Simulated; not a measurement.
# O10V4Na2, PBE +U: a self-consistent calculation at fixed positions

Program: an electronic-structure code (development build), plane waves with its own PAW datasets. The cell matches entry 1521531 of the Crystallography Open Database, at 0.981 times its volume per atom.

## Input

Lengths are in Å, energies in eV and positions fractional. Keys for the starting density, mixing and convergence are left out.

```yaml
crystal:
  lattice:
    - [11.18160115, 0.0, 0.0]
    - [0.0, 3.62819481, 0.0]
    - [0.0, 0.0, 3.82633845]
  atoms:
    - { symbol: O, position: [0.9176, 0.25, 0.959] }
    - { symbol: O, position: [0.5824, 0.25, 0.959] }
    - { symbol: O, position: [0.4176, 0.75, 0.041] }
    - { symbol: O, position: [0.0824, 0.75, 0.041] }
    - { symbol: O, position: [0.094, 0.25, 0.543] }
    - { symbol: O, position: [0.406, 0.25, 0.543] }
    - { symbol: O, position: [0.594, 0.75, 0.457] }
    - { symbol: O, position: [0.906, 0.75, 0.457] }
    - { symbol: O, position: [0.25, 0.25, 0.058] }
    - { symbol: O, position: [0.75, 0.75, 0.942] }
    - { symbol: V, position: [0.094, 0.25, 0.0942], spin: 2.0 }
    - { symbol: V, position: [0.406, 0.25, 0.0942], spin: -2.0 }
    - { symbol: V, position: [0.594, 0.75, 0.9058], spin: 2.0 }
    - { symbol: V, position: [0.906, 0.75, 0.9058], spin: -2.0 }
    - { symbol: Na, position: [0.75, 0.25, 0.409] }
    - { symbol: Na, position: [0.25, 0.75, 0.591] }
kpoints:
  mp_grid: { grid: [2, 5, 5], shift: [0.5, 0.5, 0.0] }
magnetization:
  spin_polarized: true
scf:
  occupations: { method: gaussian, width: 0.0103 }
hamiltonian:
  pseudopotentials: { kind: paw }
  xc: pbe
  hubbard:
    projectors: all-electron-ortho-atomic
    sites: [{ species: V, l: d, u_eff: 1.3 }]
basis:
  ecutwfc: 420
```

## Result

- Free energy: -20300.9243 eV per cell, -1268.8078 eV per atom (its zero depends on the PAW datasets)
- Energy extrapolated to zero smearing: -20300.9243 eV per cell
- Valence electrons: 130
- k-points at the start of the run: 9
- Spin: collinear
- Total spin moment of the cell: about -0.1 μB

Electrons near each atom are the smooth valence density's integral over a sphere (radii in Å: O 0.95, V 1.40, Na 1.40). The spheres may overlap, only waves up to 11 Å⁻¹ are summed, and the values aren't ionic charges. The spin moments are the program's own, from other spheres that don't overlap.

| Atom | Electrons | Spin moment, μB |
|---|---|---|
| O 1 | 5.83 | 0.00 |
| O 2 | 5.83 | 0.00 |
| O 3 | 5.83 | 0.00 |
| O 4 | 5.83 | 0.00 |
| O 5 | 5.72 | 0.00 |
| O 6 | 5.72 | 0.00 |
| O 7 | 5.72 | 0.00 |
| O 8 | 5.72 | 0.00 |
| O 9 | 5.85 | 0.00 |
| O 10 | 5.85 | 0.00 |
| V 11 | 14.35 | -0.02 |
| V 12 | 14.35 | -0.02 |
| V 13 | 14.35 | -0.02 |
| V 14 | 14.35 | -0.02 |
| Na 15 | 8.36 | 0.00 |
| Na 16 | 8.36 | 0.00 |

Long-wave Fourier components of the smooth valence density, as its integral over the cell times exp(-iG·r), in electrons:

| h k l | d, Å | Re | Im |
|---|---|---|---|
| 2 0 0 | 5.591 | 9.42 | 0.00 |
| 0 0 1 | 3.826 | 28.5 | 0.00 |
| 1 0 1 | 3.620 | -6.80 | 0.00 |
| 1 0 -1 | 3.620 | 6.80 | 0.00 |
| 1 1 0 | 3.451 | -16.8 | 0.00 |
| 1 -1 0 | 3.451 | 16.8 | 0.00 |
| 2 0 1 | 3.158 | 15.7 | 0.00 |
| 2 0 -1 | 3.158 | 15.7 | 0.00 |
| 4 0 0 | 2.795 | -21.1 | 0.00 |
| 3 0 1 | 2.670 | -20.4 | 0.00 |
| 3 0 -1 | 2.670 | 20.4 | 0.00 |
| 0 1 1 | 2.633 | -17.9 | 0.00 |
| 0 1 -1 | 2.633 | 17.9 | 0.00 |
| 3 1 0 | 2.600 | -32.5 | 0.00 |

This state isn't known to be the ground state.
